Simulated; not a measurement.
# Cs2InNaF6, PBE: a self-consistent calculation at fixed positions

Program: an electronic-structure code (development build), plane waves with its own PAW datasets. The cell is strained, with displaced atoms. It was generated, and needn't be a real material.

## Input

Lengths are in Å, energies in eV and positions fractional. Keys for the starting density, mixing and convergence are left out.

```yaml
crystal:
  lattice:
    - [-0.015387, 4.495226, 4.204744]
    - [4.413809, -0.134345, 4.323702]
    - [4.267118, 4.467493, 0.012346]
  atoms:
    - { symbol: Cs, position: [0.257312, 0.242494, 0.256468] }
    - { symbol: Cs, position: [0.744443, 0.752256, 0.753251] }
    - { symbol: In, position: [0.002236, 0.991816, 0.007824] }
    - { symbol: Na, position: [0.496389, 0.497369, 0.499439] }
    - { symbol: F, position: [0.772223, 0.225681, 0.225239] }
    - { symbol: F, position: [0.229333, 0.775193, 0.231086] }
    - { symbol: F, position: [0.22126, 0.766333, 0.769319] }
    - { symbol: F, position: [0.769921, 0.226151, 0.775718] }
    - { symbol: F, position: [0.216659, 0.233365, 0.775518] }
    - { symbol: F, position: [0.766888, 0.770707, 0.241299] }
kpoints:
  mp_grid: { grid: [4, 4, 4], shift: [0.0, 0.5, 0.0] }
magnetization:
  spin_polarized: false
scf:
  occupations: { method: fermi_dirac }
  lower_state_search: "off"
hamiltonian:
  pseudopotentials: { kind: paw }
  xc: pbe
basis:
  ecutwfc: 420
```

## Result

- Free energy: -23285.7686 eV per cell, -2328.5769 eV per atom (its zero depends on the PAW datasets)
- Energy extrapolated to zero smearing: -23285.7686 eV per cell
- Valence electrons: 82
- k-points at the start of the run: 32
- Spin: not polarised

Electrons near each atom are the smooth valence density's integral over a sphere (radii in Å: Cs 1.40, In 1.40, Na 1.40, F 0.96). The spheres may overlap, only waves up to 11 Å⁻¹ are summed, and the values aren't ionic charges.

| Atom | Electrons |
|---|---|
| Cs 1 | 6.72 |
| Cs 2 | 6.72 |
| In 3 | 12.21 |
| Na 4 | 8.31 |
| F 5 | 6.76 |
| F 6 | 6.73 |
| F 7 | 6.74 |
| F 8 | 6.72 |
| F 9 | 6.76 |
| F 10 | 6.76 |

Long-wave Fourier components of the smooth valence density, as its integral over the cell times exp(-iG·r), in electrons:

| h k l | d, Å | Re | Im |
|---|---|---|---|
| 0 1 0 | 5.211 | 8.06 | 0.40 |
| 1 0 0 | 5.022 | 7.71 | -0.15 |
| 1 1 1 | 5.009 | 7.65 | -0.41 |
| 0 0 1 | 4.984 | 7.26 | -0.58 |
| 1 0 1 | 4.545 | 19.8 | 0.68 |
| 0 1 1 | 4.345 | 19.8 | -1.36 |
| 1 1 0 | 4.256 | 19.9 | 0.61 |
| 1 -1 0 | 3.199 | 10.9 | 0.10 |
| 0 1 -1 | 3.143 | 10.5 | 0.64 |
| 1 2 1 | 3.087 | 10.3 | -0.30 |
| 1 1 2 | 3.086 | 10.2 | -1.61 |
| 2 1 1 | 3.071 | 10.3 | 0.85 |
| 1 0 -1 | 2.996 | 10.0 | -0.34 |
| 1 -1 1 | 2.767 | -1.92 | -0.76 |

This state isn't known to be the ground state.
